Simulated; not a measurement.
# Sc6RhTe2, PBE: a self-consistent calculation at fixed positions

Program: an electronic-structure code (development build), plane waves with its own PAW datasets. The cell matches entry 4344167 of the Crystallography Open Database, at 1.044 times its volume per atom.

## Input

Lengths are in Å, energies in eV and positions fractional. Keys for the starting density, mixing and convergence are left out.

```yaml
crystal:
  lattice:
    - [3.914474, 6.780064, 0.0]
    - [-3.914474, 6.780064, 0.0]
    - [0.0, 0.0, 3.893071]
  atoms:
    - { symbol: Sc, position: [0.242, 0.758, 0.0] }
    - { symbol: Sc, position: [0.758, 0.0, 0.0] }
    - { symbol: Sc, position: [0.0, 0.242, 0.0] }
    - { symbol: Sc, position: [0.6068, 0.3932, 0.5] }
    - { symbol: Sc, position: [0.3932, 0.0, 0.5] }
    - { symbol: Sc, position: [1.0, 0.6068, 0.5] }
    - { symbol: Rh, position: [0.0, 0.0, 0.5] }
    - { symbol: Te, position: [0.3333, 0.3334, 0.0] }
    - { symbol: Te, position: [0.6667, 0.6666, 0.0] }
kpoints:
  mp_grid: { grid: [3, 3, 5], shift: [0.0, 0.0, 0.5] }
magnetization:
  spin_polarized: false
scf:
  occupations: { method: fermi_dirac }
  lower_state_search: "off"
hamiltonian:
  pseudopotentials: { kind: paw }
  xc: pbe
basis:
  ecutwfc: 420
```

## Result

- Free energy: -33184.9359 eV per cell, -3687.2151 eV per atom (its zero depends on the PAW datasets)
- Energy extrapolated to zero smearing: -33184.7676 eV per cell
- Valence electrons: 115
- k-points at the start of the run: 12
- Spin: not polarised

Electrons near each atom are the smooth valence density's integral over a sphere (radii in Å: Sc 1.40, Rh 1.40, Te 1.40). The spheres may overlap, only waves up to 11 Å⁻¹ are summed, and the values aren't ionic charges.

| Atom | Electrons |
|---|---|
| Sc 1 | 9.57 |
| Sc 2 | 9.56 |
| Sc 3 | 9.57 |
| Sc 4 | 9.45 |
| Sc 5 | 9.45 |
| Sc 6 | 9.45 |
| Rh 7 | 16.32 |
| Te 8 | 14.24 |
| Te 9 | 14.24 |

Long-wave Fourier components of the smooth valence density, as its integral over the cell times exp(-iG·r), in electrons:

| h k l | d, Å | Re | Im |
|---|---|---|---|
| 0 1 0 | 6.780 | 6.55 | 0.00 |
| 1 0 0 | 6.780 | 6.56 | 0.00 |
| 1 1 0 | 6.780 | 6.56 | 0.00 |
| 1 2 0 | 3.914 | 18.5 | -2.45 |
| 1 -1 0 | 3.914 | 18.5 | -2.45 |
| 2 1 0 | 3.914 | 18.5 | 2.45 |
| 0 0 1 | 3.893 | 9.78 | 0.00 |
| 0 2 0 | 3.390 | 4.51 | 0.00 |
| 2 0 0 | 3.390 | 4.49 | 0.00 |
| 2 2 0 | 3.390 | 4.49 | 0.00 |
| 0 1 1 | 3.376 | -10.5 | 0.00 |
| 0 1 -1 | 3.376 | -10.5 | 0.00 |
| 1 0 1 | 3.376 | -10.5 | 0.00 |
| 1 0 -1 | 3.376 | -10.5 | 0.00 |

This state isn't known to be the ground state.
